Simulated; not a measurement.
# CaCN2STePt, LDA: a self-consistent calculation at fixed positions

Program: an electronic-structure code (development build), plane waves with its own PAW datasets. The cell is a stack of two films. It was generated, and needn't be a real material.

## Input

Lengths are in Å, energies in eV and positions fractional. Keys for the starting density, mixing and convergence are left out.

```yaml
crystal:
  lattice:
    - [4.211678, 0.019332, 0.02379]
    - [-2.12589, -4.322015, 0.034553]
    - [0.04182, -0.078715, 7.334336]
  atoms:
    - { symbol: Ca, position: [0.966497, 0.640457, 0.072953] }
    - { symbol: C, position: [0.257773, 0.205736, 0.284703] }
    - { symbol: "N", position: [0.093908, 0.860558, 0.33617] }
    - { symbol: "N", position: [0.459913, 0.595656, 0.235006] }
    - { symbol: S, position: [0.172117, 0.944644, 0.807138] }
    - { symbol: Te, position: [0.834065, 0.296387, 0.57119] }
    - { symbol: Pt, position: [0.501623, 0.623706, 0.695805] }
kpoints:
  mp_grid: { grid: [5, 4, 3], shift: [0.5, 0.5, 0.0] }
magnetization:
  spin_polarized: false
scf:
  occupations: { method: fermi_dirac }
  lower_state_search: "off"
hamiltonian:
  pseudopotentials: { kind: paw }
  xc: lda
basis:
  ecutwfc: 420
```

## Result

- Free energy: -22699.3279 eV per cell, -3242.7611 eV per atom (its zero depends on the PAW datasets)
- Energy extrapolated to zero smearing: -22699.2770 eV per cell
- Valence electrons: 64
- k-points at the start of the run: 30
- Spin: not polarised

Electrons near each atom are the smooth valence density's integral over a sphere (radii in Å: Ca 1.40, C 1.06, N 1.02, S 1.32, Te 1.40, Pt 1.40). The spheres may overlap, only waves up to 11 Å⁻¹ are summed, and the values aren't ionic charges.

| Atom | Electrons |
|---|---|
| Ca 1 | 8.81 |
| C 2 | 3.55 |
| N 3 | 4.63 |
| N 4 | 4.48 |
| S 5 | 5.27 |
| Te 6 | 13.91 |
| Pt 7 | 16.80 |

Long-wave Fourier components of the smooth valence density, as its integral over the cell times exp(-iG·r), in electrons:

| h k l | d, Å | Re | Im |
|---|---|---|---|
| 0 0 1 | 7.333 | -11.5 | 10.4 |
| 0 1 0 | 4.311 | -14.1 | 8.17 |
| 1 -1 0 | 3.798 | 1.62 | 0.27 |
| 1 0 0 | 3.770 | 0.11 | 2.01 |
| 0 1 1 | 3.752 | 1.04 | 6.10 |
| 0 1 -1 | 3.682 | 1.96 | 15.3 |
| 0 0 2 | 3.666 | -9.56 | -15.5 |
| 1 0 1 | 3.380 | -2.29 | -15.7 |
| 1 -1 1 | 3.374 | -6.23 | -8.15 |
| 1 -1 -1 | 3.372 | 12.8 | -9.27 |
| 1 0 -1 | 3.326 | 9.11 | 2.83 |
| 0 1 2 | 2.823 | 1.15 | 3.24 |
| 0 1 -2 | 2.764 | 1.89 | -22.7 |
| 1 0 2 | 2.655 | 23.7 | 11.6 |

This state isn't known to be the ground state.
